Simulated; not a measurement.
# CrF2H, HSE06: a self-consistent calculation at fixed positions

Program: an electronic-structure code (development build), plane waves with its own PAW datasets. The cell is a known structure type with other elements put in, then strained and with its atoms displaced. It was generated, and needn't be a real material.

## Input

Lengths are in Å, energies in eV and positions fractional. Keys for the starting density, mixing and convergence are left out.

```yaml
crystal:
  lattice:
    - [3.263757, -0.013687, -0.012239]
    - [-1.643732, 2.74132, 0.044862]
    - [-1.654139, 0.985259, 4.764545]
  atoms:
    - { symbol: Cr, position: [0.00703, 0.983992, 0.998373], spin: 3.0 }
    - { symbol: F, position: [0.572976, 0.367061, 0.835244] }
    - { symbol: F, position: [0.425112, 0.566968, 0.270002] }
    - { symbol: H, position: [0.491009, 0.53037, 0.462291] }
kpoints:
  mp_grid: { grid: [7, 7, 4], shift: [0, 0, 0] }
magnetization:
  spin_polarized: true
scf:
  occupations: { method: gaussian, width: 0.076 }
hamiltonian:
  pseudopotentials: { kind: paw }
  xc: hse06
basis:
  ecutwfc: 420
```

## Result

- Free energy: -5007.5327 eV per cell, -1251.8832 eV per atom (its zero depends on the PAW datasets)
- Energy extrapolated to zero smearing: -5007.5316 eV per cell
- Valence electrons: 29
- k-points at the start of the run: 99
- Spin: collinear
- Total spin moment of the cell: about 4.8 μB

Electrons near each atom are the smooth valence density's integral over a sphere (radii in Å: Cr 1.40, F 0.96, H 0.66). The spheres may overlap, only waves up to 11 Å⁻¹ are summed, and the values aren't ionic charges. The spin moments are the program's own, from other spheres that don't overlap.

| Atom | Electrons | Spin moment, μB |
|---|---|---|
| Cr 1 | 13.62 | 3.36 |
| F 2 | 6.84 | 0.08 |
| F 3 | 6.92 | 0.03 |
| H 4 | 1.17 | 0.01 |

Long-wave Fourier components of the smooth valence density, as its integral over the cell times exp(-iG·r), in electrons:

| h k l | d, Å | Re | Im |
|---|---|---|---|
| 0 0 1 | 4.744 | 13.5 | -0.80 |
| 1 -1 -1 | 2.770 | 0.53 | -2.50 |
| 1 0 0 | 2.744 | -0.66 | -0.47 |
| 0 1 0 | 2.671 | 0.34 | -0.79 |
| 1 -1 0 | 2.597 | 13.5 | -2.14 |
| 1 0 -1 | 2.592 | 11.5 | 0.35 |
| 0 1 1 | 2.576 | 13.0 | 0.42 |
| 0 0 2 | 2.372 | 1.53 | 5.67 |
| 1 -1 -2 | 2.229 | 1.70 | -4.43 |
| 1 0 1 | 2.205 | 2.71 | 1.58 |
| 0 1 -1 | 2.139 | 2.18 | -2.72 |
| 0 1 2 | 2.000 | 13.6 | -2.75 |
| 1 0 -2 | 1.985 | 12.9 | 4.63 |
| 1 -1 1 | 1.980 | 13.0 | -4.96 |

This state isn't known to be the ground state. A hybrid can settle in a wrong state on a partly filled d or f shell, so these values are doubtful.
